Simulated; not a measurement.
# Lu3Pd9B3, a composed functional: a self-consistent calculation at fixed positions

Program: an electronic-structure code (development build), plane waves with its own PAW datasets. The cell is a slab in vacuum. It was generated, and needn't be a real material.

## Input

Lengths are in Å, energies in eV and positions fractional. Keys for the starting density, mixing and convergence are left out.

```yaml
crystal:
  lattice:
    - [4.218929, 0.0, 0.0]
    - [0.016406, -4.198657, 0.0]
    - [0.0, 0.0, 27.70871047]
  atoms:
    - { symbol: Lu, position: [0.039511, 0.998306, 0.38696939] }
    - { symbol: Lu, position: [0.973266, 0.974528, 0.53840227] }
    - { symbol: Lu, position: [0.954756, 0.96547, 0.69150874] }
    - { symbol: Pd, position: [0.526622, 0.984332, 0.31090734] }
    - { symbol: Pd, position: [0.46168, 0.982737, 0.46600325] }
    - { symbol: Pd, position: [0.466124, 0.030779, 0.61297568] }
    - { symbol: Pd, position: [0.029138, 0.49866, 0.31600225] }
    - { symbol: Pd, position: [0.008005, 0.47298, 0.46033064] }
    - { symbol: Pd, position: [0.943616, 0.542058, 0.61901908] }
    - { symbol: Pd, position: [0.492353, 0.522828, 0.38661783] }
    - { symbol: Pd, position: [0.414374, 0.496495, 0.53677447] }
    - { symbol: Pd, position: [0.426624, 0.48694, 0.69323726] }
    - { symbol: B, position: [0.491105, 0.553035, 0.30676274] }
    - { symbol: B, position: [0.42657, 0.494817, 0.46669172] }
    - { symbol: B, position: [0.457891, 0.46644, 0.62024405] }
kpoints:
  mp_grid: { grid: [4, 4, 1], shift: [0.0, 0.0, 0.0] }
magnetization:
  spin_polarized: false
scf:
  occupations: { method: gaussian, width: 0.0448 }
  lower_state_search: "off"
hamiltonian:
  pseudopotentials: { kind: paw }
  xc:
    exchange: { pbe: { weight: 1.0, kappa: 0.527, mu: 0.2273 } }
    correlation: lyp
efield:
  axis: 3
  dipole_correction: true
basis:
  ecutwfc: 420
```

## Result

- Free energy: -107336.3975 eV per cell, -7155.7598 eV per atom (its zero depends on the PAW datasets)
- Energy extrapolated to zero smearing: -107336.3906 eV per cell
- Valence electrons: 246
- k-points at the start of the run: 10
- Spin: not polarised

Electrons near each atom are the smooth valence density's integral over a sphere (radii in Å: Lu 1.40, Pd 1.40, B 1.15). The spheres may overlap, only waves up to 11 Å⁻¹ are summed, and the values aren't ionic charges.

| Atom | Electrons |
|---|---|
| Lu 1 | 22.96 |
| Lu 2 | 22.93 |
| Lu 3 | 22.82 |
| Pd 4 | 17.51 |
| Pd 5 | 17.63 |
| Pd 6 | 17.68 |
| Pd 7 | 17.45 |
| Pd 8 | 17.77 |
| Pd 9 | 17.59 |
| Pd 10 | 17.51 |
| Pd 11 | 17.65 |
| Pd 12 | 17.42 |
| B 13 | 3.29 |
| B 14 | 3.78 |
| B 15 | 3.45 |

Long-wave Fourier components of the smooth valence density, as its integral over the cell times exp(-iG·r), in electrons:

| h k l | d, Å | Re | Im |
|---|---|---|---|
| 0 0 1 | 27.709 | -171 | 3.37 |
| 0 0 2 | 13.854 | 23.7 | 0.55 |
| 0 0 3 | 9.236 | 54.2 | -6.42 |
| 0 0 4 | 6.927 | -23.5 | 3.77 |
| 0 0 5 | 5.542 | -31.3 | 6.88 |
| 0 0 6 | 4.618 | 28.8 | -13.8 |
| 1 0 0 | 4.219 | 13.3 | -14.4 |
| 0 1 0 | 4.199 | 11.3 | 9.90 |
| 1 0 1 | 4.171 | -14.3 | 17.4 |
| 1 0 -1 | 4.171 | -5.35 | 7.57 |
| 0 1 1 | 4.151 | -9.36 | -2.51 |
| 0 1 -1 | 4.151 | -7.29 | -9.14 |
| 1 0 2 | 4.036 | 9.39 | -9.22 |
| 1 0 -2 | 4.036 | -5.25 | -7.05 |

This state isn't known to be the ground state.
